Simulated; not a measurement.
# Zn13Fe, r2SCAN: a self-consistent calculation at fixed positions

Program: an electronic-structure code (development build), plane waves with its own PAW datasets. The cell is strained, with displaced atoms. It was generated, and needn't be a real material.

## Input

Lengths are in Å, energies in eV and positions fractional. Keys for the starting density, mixing and convergence are left out.

```yaml
crystal:
  lattice:
    - [3.715515, 3.90861, 4.154987]
    - [3.606869, -3.677527, 4.035173]
    - [3.105047, -0.019779, -4.108941]
  atoms:
    - { symbol: Zn, position: [0.965113, 0.049347, 0.015357] }
    - { symbol: Fe, position: [0.966983, 0.020341, 0.514568] }
    - { symbol: Zn, position: [0.660273, 0.614285, 0.998511] }
    - { symbol: Zn, position: [0.383642, 0.384, 0.08313] }
    - { symbol: Zn, position: [0.222888, 0.21985, 0.411411] }
    - { symbol: Zn, position: [0.790501, 0.805513, 0.618683] }
    - { symbol: Zn, position: [0.340255, 0.792812, 0.33768] }
    - { symbol: Zn, position: [0.232531, 0.613815, 0.667247] }
    - { symbol: Zn, position: [0.631124, 0.276592, 0.695521] }
    - { symbol: Zn, position: [0.801087, 0.321907, 0.386595] }
    - { symbol: Zn, position: [0.40296, 0.983475, 0.84458] }
    - { symbol: Zn, position: [0.983219, 0.67198, 0.160587] }
    - { symbol: Zn, position: [0.616321, 0.99941, 0.153241] }
    - { symbol: Zn, position: [0.005901, 0.364892, 0.808682] }
kpoints:
  mp_grid: { grid: [3, 3, 4], shift: [0.0, 0.5, 0.0] }
magnetization:
  spin_polarized: false
scf:
  occupations: { method: methfessel_paxton, width: 0.0532 }
  lower_state_search: "off"
hamiltonian:
  pseudopotentials: { kind: paw }
  xc: r2scan
basis:
  ecutwfc: 500
```

## Result

- Free energy: -47715.9215 eV per cell, -3408.2801 eV per atom (its zero depends on the PAW datasets)
- Energy extrapolated to zero smearing: -47715.9213 eV per cell
- Valence electrons: 172
- k-points at the start of the run: 19
- Spin: not polarised

Electrons near each atom are the smooth valence density's integral over a sphere (radii in Å: Zn 1.40, Fe 1.40). The spheres may overlap, only waves up to 11 Å⁻¹ are summed, and the values aren't ionic charges.

| Atom | Electrons |
|---|---|
| Zn 1 | 11.43 |
| Fe 2 | 16.17 |
| Zn 3 | 11.45 |
| Zn 4 | 11.32 |
| Zn 5 | 11.28 |
| Zn 6 | 11.25 |
| Zn 7 | 11.22 |
| Zn 8 | 11.18 |
| Zn 9 | 11.44 |
| Zn 10 | 11.83 |
| Zn 11 | 11.60 |
| Zn 12 | 11.39 |
| Zn 13 | 11.79 |
| Zn 14 | 11.50 |

Long-wave Fourier components of the smooth valence density, as its integral over the cell times exp(-iG·r), in electrons:

| h k l | d, Å | Re | Im |
|---|---|---|---|
| 1 0 0 | 6.325 | 11.8 | 7.26 |
| 0 1 0 | 6.082 | 11.9 | -6.02 |
| 1 1 0 | 5.386 | 6.23 | 2.97 |
| 0 0 1 | 5.053 | -1.72 | 0.92 |
| 1 0 -1 | 4.185 | -13.2 | 1.93 |
| 0 1 -1 | 4.114 | -13.7 | 9.51 |
| 1 1 -1 | 4.101 | -19.0 | 0.97 |
| 1 -1 0 | 3.791 | 1.85 | 7.91 |
| 1 0 1 | 3.747 | -18.4 | 5.74 |
| 0 1 1 | 3.694 | -4.74 | 0.91 |
| 1 1 1 | 3.375 | -16.4 | 0.41 |
| 2 1 0 | 3.299 | 12.0 | 3.65 |
| 1 2 0 | 3.194 | -2.71 | -11.9 |
| 2 0 0 | 3.162 | 1.56 | 13.9 |

This state isn't known to be the ground state.
